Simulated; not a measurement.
# BO2, PBEsol: a self-consistent calculation at fixed positions

Program: an electronic-structure code (development build), plane waves with its own PAW datasets. The cell is a crystal's, with a point defect. It was generated, and needn't be a real material.

## Input

Lengths are in Å, energies in eV and positions fractional. Keys for the starting density, mixing and convergence are left out.

```yaml
crystal:
  lattice:
    - [1.733968, 3.018661, -0.037241]
    - [-1.807567, 3.061153, -0.051791]
    - [0.047166, -2.106564, 5.495626]
  atoms:
    - { symbol: B, position: [0.981896, 0.023968, 0.006752] }
    - { symbol: O, position: [0.106885, 0.097837, 0.308927] }
    - { symbol: O, position: [0.899917, 0.885415, 0.679413] }
kpoints:
  mp_grid: { grid: [6, 6, 4], shift: [0.0, 0.5, 0.5] }
magnetization:
  spin_polarized: false
scf:
  occupations: { method: fermi_dirac }
  lower_state_search: "off"
hamiltonian:
  pseudopotentials: { kind: paw }
  xc: pbesol
basis:
  ecutwfc: 420
```

## Result

- Free energy: -1265.7182 eV per cell, -421.9061 eV per atom (its zero depends on the PAW datasets)
- Energy extrapolated to zero smearing: -1265.6517 eV per cell
- Valence electrons: 15
- k-points at the start of the run: 72
- Spin: not polarised

Electrons near each atom are the smooth valence density's integral over a sphere (radii in Å: B 1.15, O 0.95). The spheres may overlap, only waves up to 11 Å⁻¹ are summed, and the values aren't ionic charges.

| Atom | Electrons |
|---|---|
| B 1 | 2.29 |
| O 2 | 5.28 |
| O 3 | 5.19 |

Long-wave Fourier components of the smooth valence density, as its integral over the cell times exp(-iG·r), in electrons:

| h k l | d, Å | Re | Im |
|---|---|---|---|
| 0 0 1 | 5.464 | -2.39 | -0.27 |
| 0 1 0 | 3.026 | 7.84 | 0.18 |
| 1 1 -1 | 3.003 | 7.84 | -0.01 |
| 1 0 0 | 2.973 | 7.83 | -0.05 |
| 0 1 -1 | 2.913 | 3.23 | -0.03 |
| 1 0 -1 | 2.848 | 3.01 | 0.05 |
| 1 1 0 | 2.822 | 3.07 | 0.00 |
| 0 0 2 | 2.732 | -4.90 | -0.49 |
| 1 1 -2 | 2.475 | -5.63 | 0.32 |
| 0 1 1 | 2.443 | -5.58 | -0.69 |
| 1 0 1 | 2.426 | -5.51 | -0.09 |
| 0 1 -2 | 2.274 | -6.08 | 0.12 |
| 1 0 -2 | 2.233 | -5.93 | 0.72 |
| 1 1 1 | 2.197 | -5.84 | -0.48 |

This state isn't known to be the ground state.
